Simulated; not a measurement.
# SiCaO4Li2, PBE: a self-consistent calculation at fixed positions

Program: an electronic-structure code (development build), plane waves with its own PAW datasets. The cell is disordered. It was generated, and needn't be a real material.

## Input

Lengths are in Å, energies in eV and positions fractional. Keys for the starting density, mixing and convergence are left out.

```yaml
crystal:
  lattice:
    - [4.887082, 0.61813, -0.100855]
    - [0.14379, 4.184113, -0.713332]
    - [0.059352, -0.031603, 4.113882]
  atoms:
    - { symbol: Si, position: [0.176062, 0.968767, 0.602464] }
    - { symbol: Ca, position: [0.666896, 0.033213, 0.407381] }
    - { symbol: O, position: [0.151894, 0.178443, 0.064431] }
    - { symbol: O, position: [0.993367, 0.715319, 0.983715] }
    - { symbol: O, position: [0.479127, 0.926913, 0.891917] }
    - { symbol: O, position: [0.58975, 0.584997, 0.638761] }
    - { symbol: Li, position: [0.382192, 0.547756, 0.132314] }
    - { symbol: Li, position: [0.012009, 0.482337, 0.496501] }
kpoints:
  mp_grid: { grid: [4, 4, 5], shift: [0.5, 0.5, 0.0] }
magnetization:
  spin_polarized: false
scf:
  occupations: { method: fermi_dirac }
  lower_state_search: "off"
hamiltonian:
  pseudopotentials: { kind: paw }
  xc: pbe
basis:
  ecutwfc: 420
```

## Result

- Free energy: -5126.5704 eV per cell, -640.8213 eV per atom (its zero depends on the PAW datasets)
- Energy extrapolated to zero smearing: -5126.5292 eV per cell
- Valence electrons: 44
- k-points at the start of the run: 40
- Spin: not polarised

Electrons near each atom are the smooth valence density's integral over a sphere (radii in Å: Si 1.40, Ca 1.40, O 0.95, Li 1.40). The spheres may overlap, only waves up to 11 Å⁻¹ are summed, and the values aren't ionic charges.

| Atom | Electrons |
|---|---|
| Si 1 | 3.70 |
| Ca 2 | 8.80 |
| O 3 | 5.57 |
| O 4 | 5.49 |
| O 5 | 5.63 |
| O 6 | 5.59 |
| Li 7 | 3.24 |
| Li 8 | 3.47 |

Long-wave Fourier components of the smooth valence density, as the integral over the cell of the density times exp(-iG·r), in electrons:

| h k l | d, Å | Re | Im |
|---|---|---|---|
| 1 0 0 | 4.862 | -3.25 | 0.72 |
| 0 1 0 | 4.126 | 5.72 | 4.68 |
| 0 0 1 | 4.050 | 2.43 | 1.22 |
| 1 1 0 | 3.432 | -6.62 | -0.67 |
| 0 1 -1 | 3.184 | 6.82 | 4.79 |
| 1 0 1 | 3.145 | 4.57 | -12.8 |
| 1 0 -1 | 3.079 | 5.86 | -5.91 |
| 1 -1 0 | 2.921 | -0.51 | 2.80 |
| 1 1 -1 | 2.806 | -9.22 | -1.80 |
| 0 1 1 | 2.665 | -3.02 | -0.43 |
| 1 -1 1 | 2.541 | 5.70 | -3.66 |
| 1 1 1 | 2.464 | 2.71 | -1.73 |
| 2 0 0 | 2.431 | 6.90 | -8.59 |
| 2 1 0 | 2.261 | -6.76 | 3.74 |

This state isn't known to be the ground state.
